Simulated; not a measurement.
# Sb8Sm4, r2SCAN: a self-consistent calculation at fixed positions

Program: an electronic-structure code (development build), plane waves with its own PAW datasets. The cell is a known structure type with other elements put in, at an estimated volume. It was generated, and needn't be a real material.

## Input

Lengths are in Å, energies in eV and positions fractional. Keys for the starting density, mixing and convergence are left out.

```yaml
crystal:
  lattice:
    - [2.25908019, 6.77724156, -7.45401702]
    - [4.51816137, 0.0, 0.0]
    - [-2.25908019, 2.25908118, 7.45401702]
  atoms:
    - { symbol: Sb, position: [0.29165, 0.4167, 0.12505], spin: 0.0 }
    - { symbol: Sb, position: [0.79165, 0.4167, 0.62505], spin: 0.0 }
    - { symbol: Sb, position: [0.41665, 0.6667, 0.75005], spin: 0.0 }
    - { symbol: Sb, position: [0.91665, 0.6667, 0.25005], spin: 0.0 }
    - { symbol: Sb, position: [0.33335, 0.8333, 0.99995], spin: 0.0 }
    - { symbol: Sb, position: [0.83335, 0.8333, 0.49995], spin: 0.0 }
    - { symbol: Sb, position: [0.20835, 0.5833, 0.37495], spin: 0.0 }
    - { symbol: Sb, position: [0.70835, 0.5833, 0.87495], spin: 0.0 }
    - { symbol: Sm, position: [0.0, 0.0, 0.0], spin: 5.0 }
    - { symbol: Sm, position: [0.5, 0.0, 0.5], spin: -5.0 }
    - { symbol: Sm, position: [0.125, 0.25, 0.625], spin: 5.0 }
    - { symbol: Sm, position: [0.625, 0.25, 0.125], spin: -5.0 }
kpoints:
  mp_grid: { grid: [2, 4, 3], shift: [0.5, 0.5, 0.0] }
magnetization:
  spin_polarized: true
scf:
  occupations: { method: fermi_dirac, width: 0.0827 }
hamiltonian:
  pseudopotentials: { kind: paw }
  xc: r2scan
basis:
  ecutwfc: 500
```

## Result

- Free energy: -85024.1778 eV per cell, -7085.3482 eV per atom (its zero depends on the PAW datasets)
- Energy extrapolated to zero smearing: -85024.0791 eV per cell
- Valence electrons: 184
- k-points at the start of the run: 12
- Spin: collinear
- Total spin moment of the cell: about 0.0 μB

Electrons near each atom are the smooth valence density's integral over a sphere (radii in Å: Sb 1.40, Sm 1.40). The spheres may overlap, only waves up to 11 Å⁻¹ are summed, and the values aren't ionic charges. The spin moments are the program's own, from other spheres that don't overlap.

| Atom | Electrons | Spin moment, μB |
|---|---|---|
| Sb 1 | 13.58 | 0.00 |
| Sb 2 | 13.58 | 0.00 |
| Sb 3 | 13.58 | 0.01 |
| Sb 4 | 13.58 | -0.01 |
| Sb 5 | 13.58 | 0.00 |
| Sb 6 | 13.58 | 0.00 |
| Sb 7 | 13.58 | -0.01 |
| Sb 8 | 13.58 | 0.01 |
| Sm 9 | 13.80 | 5.81 |
| Sm 10 | 13.80 | -5.81 |
| Sm 11 | 13.80 | 5.81 |
| Sm 12 | 13.80 | -5.81 |

Long-wave Fourier components of the smooth valence density, as its integral over the cell times exp(-iG·r), in electrons:

| h k l | d, Å | Re | Im |
|---|---|---|---|
| 1 0 1 | 4.324 | -16.3 | -16.3 |
| 0 1 0 | 4.324 | -16.2 | 16.2 |
| 1 1 -1 | 4.324 | -16.2 | -16.2 |
| 2 0 0 | 4.324 | -16.2 | 16.2 |
| 2 0 -2 | 3.727 | 0.17 | 0.00 |
| 0 0 2 | 3.343 | 19.2 | -19.2 |
| 2 1 -2 | 3.343 | 19.2 | -19.2 |
| 1 -1 -1 | 3.343 | 19.2 | -19.2 |
| 3 0 -1 | 3.343 | 19.2 | 19.2 |
| 2 1 0 | 3.195 | 0.00 | 0.02 |
| 0 1 -2 | 2.937 | 69.1 | 0.00 |
| 1 1 1 | 2.937 | 69.1 | 0.00 |
| 2 -1 0 | 2.937 | 69.1 | 0.00 |
| 3 1 -1 | 2.937 | 69.1 | 0.00 |

This state isn't known to be the ground state. An open f shell has many self-consistent states, and a run often ends in a higher one.
